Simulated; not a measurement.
# Ti2N2Cl2, a composed functional: a self-consistent calculation at fixed positions

Program: an electronic-structure code (development build), plane waves with its own PAW datasets. The cell is a known structure type with other elements put in, then strained and with its atoms displaced. It was generated, and needn't be a real material.

## Input

Lengths are in Å, energies in eV and positions fractional. Keys for the starting density, mixing and convergence are left out.

```yaml
crystal:
  lattice:
    - [3.753348, 0.063463, -0.026144]
    - [0.054122, 3.163091, -0.004614]
    - [-0.055471, -0.01148, 7.798864]
  atoms:
    - { symbol: Ti, position: [0.027232, 0.493048, 0.067459], spin: 1.0 }
    - { symbol: Ti, position: [0.468942, 0.954846, 0.921866], spin: 1.0 }
    - { symbol: "N", position: [0.982279, 0.976299, 0.94786] }
    - { symbol: "N", position: [0.495764, 0.471826, 0.048783] }
    - { symbol: Cl, position: [0.978408, 0.978915, 0.338802] }
    - { symbol: Cl, position: [0.488057, 0.473767, 0.667669] }
kpoints:
  mp_grid: { grid: [3, 3, 1], shift: [0, 0, 0] }
magnetization:
  spin_polarized: true
scf:
  occupations: { method: fermi_dirac }
hamiltonian:
  pseudopotentials: { kind: paw }
  xc:
    exchange: pbe
    correlation: pbe
    exx: { coeff: 0.294, omega: 0.265 }
basis:
  ecutwfc: 420
```

## Result

The hybrid ran on the mesh above. Its free energy and density were then corrected to a 5×6×3 mesh, by adding the change that a PBE run showed between the two meshes.

- Free energy: -7933.6267 eV per cell, -1322.2711 eV per atom (its zero depends on the PAW datasets)
- Valence electrons: 48
- k-points at the start of the run: 5
- Spin: collinear, with every site's spin moment under 0.01 μB

Electrons near each atom are the smooth valence density's integral over a sphere (radii in Å: Ti 1.40, N 1.02, Cl 1.28). The spheres may overlap, only waves up to 11 Å⁻¹ are summed, and the values aren't ionic charges.

| Atom | Electrons |
|---|---|
| Ti 1 | 12.56 |
| Ti 2 | 12.42 |
| N 3 | 5.37 |
| N 4 | 5.36 |
| Cl 5 | 6.19 |
| Cl 6 | 6.22 |

Long-wave Fourier components of the smooth valence density, as its integral over the cell times exp(-iG·r), in electrons:

| h k l | d, Å | Re | Im |
|---|---|---|---|
| 0 0 1 | 7.798 | 21.9 | 0.85 |
| 0 0 2 | 3.899 | 12.5 | 1.07 |
| 1 0 0 | 3.751 | 0.01 | -2.48 |
| 1 0 -1 | 3.399 | -0.65 | 8.96 |
| 1 0 1 | 3.362 | 0.81 | -13.7 |
| 0 1 0 | 3.162 | -0.26 | 1.59 |
| 0 1 -1 | 2.933 | -0.07 | -0.89 |
| 0 1 1 | 2.927 | -1.12 | 3.75 |
| 1 0 -2 | 2.723 | 1.46 | -0.02 |
| 1 0 2 | 2.685 | 0.27 | -2.84 |
| 0 0 3 | 2.599 | 11.9 | 0.02 |
| 1 1 0 | 2.459 | -0.85 | 0.58 |
| 0 1 -2 | 2.459 | 2.11 | -16.1 |
| 0 1 2 | 2.453 | -3.45 | 17.7 |

This state isn't known to be the ground state.
